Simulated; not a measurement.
# Sr2Hg2, r2SCAN: a self-consistent calculation at fixed positions

Program: an electronic-structure code (development build), plane waves with its own PAW datasets. The cell is a crystal's, with a point defect. It was generated, and needn't be a real material.

## Input

Lengths are in Å, energies in eV and positions fractional. Keys for the starting density, mixing and convergence are left out.

```yaml
crystal:
  lattice:
    - [7.737411, -0.051039, -0.00455]
    - [-0.02552, 3.850234, -0.006093]
    - [-0.002275, -0.006093, 4.009234]
  atoms:
    - { symbol: Sr, position: [0.994551, 0.967831, 0.980243] }
    - { symbol: Hg, position: [0.541022, 0.984931, 0.958446] }
    - { symbol: Hg, position: [0.245909, 0.518483, 0.415819] }
    - { symbol: Sr, position: [0.728846, 0.490942, 0.565288] }
kpoints:
  mp_grid: { grid: [3, 5, 5], shift: [0.5, 0.5, 0.5] }
magnetization:
  spin_polarized: false
scf:
  occupations: { method: fermi_dirac, width: 0.0729 }
  lower_state_search: "off"
hamiltonian:
  pseudopotentials: { kind: paw }
  xc: r2scan
basis:
  ecutwfc: 500
```

## Result

- Free energy: -34765.6834 eV per cell, -8691.4208 eV per atom (its zero depends on the PAW datasets)
- Energy extrapolated to zero smearing: -34765.6553 eV per cell
- Valence electrons: 60
- k-points at the start of the run: 38
- Spin: not polarised

Electrons near each atom are the smooth valence density's integral over a sphere (radii in Å: Sr 1.40, Hg 1.40). The spheres may overlap, only waves up to 11 Å⁻¹ are summed, and the values aren't ionic charges.

| Atom | Electrons |
|---|---|
| Sr 1 | 8.12 |
| Hg 2 | 18.65 |
| Hg 3 | 18.55 |
| Sr 4 | 8.20 |

Long-wave Fourier components of the smooth valence density, as the integral over the cell of the density times exp(-iG·r), in electrons:

| h k l | d, Å | Re | Im |
|---|---|---|---|
| 1 0 0 | 7.737 | -9.99 | -4.97 |
| 0 0 1 | 4.009 | 1.99 | -0.58 |
| 2 0 0 | 3.868 | -1.78 | -9.38 |
| 0 1 0 | 3.850 | -0.12 | 3.97 |
| 1 0 -1 | 3.561 | 2.80 | 14.4 |
| 1 0 1 | 3.558 | -17.8 | 7.58 |
| 1 -1 0 | 3.465 | -9.45 | 12.4 |
| 1 1 0 | 3.429 | -6.31 | 12.1 |
| 2 0 -1 | 2.785 | 26.1 | -11.2 |
| 2 0 1 | 2.782 | 29.3 | 3.69 |
| 0 1 -1 | 2.781 | 28.7 | -6.83 |
| 0 1 1 | 2.773 | 29.4 | 8.67 |
| 2 -1 0 | 2.747 | 28.9 | -4.39 |
| 2 1 0 | 2.711 | 29.5 | -3.04 |

This state isn't known to be the ground state.
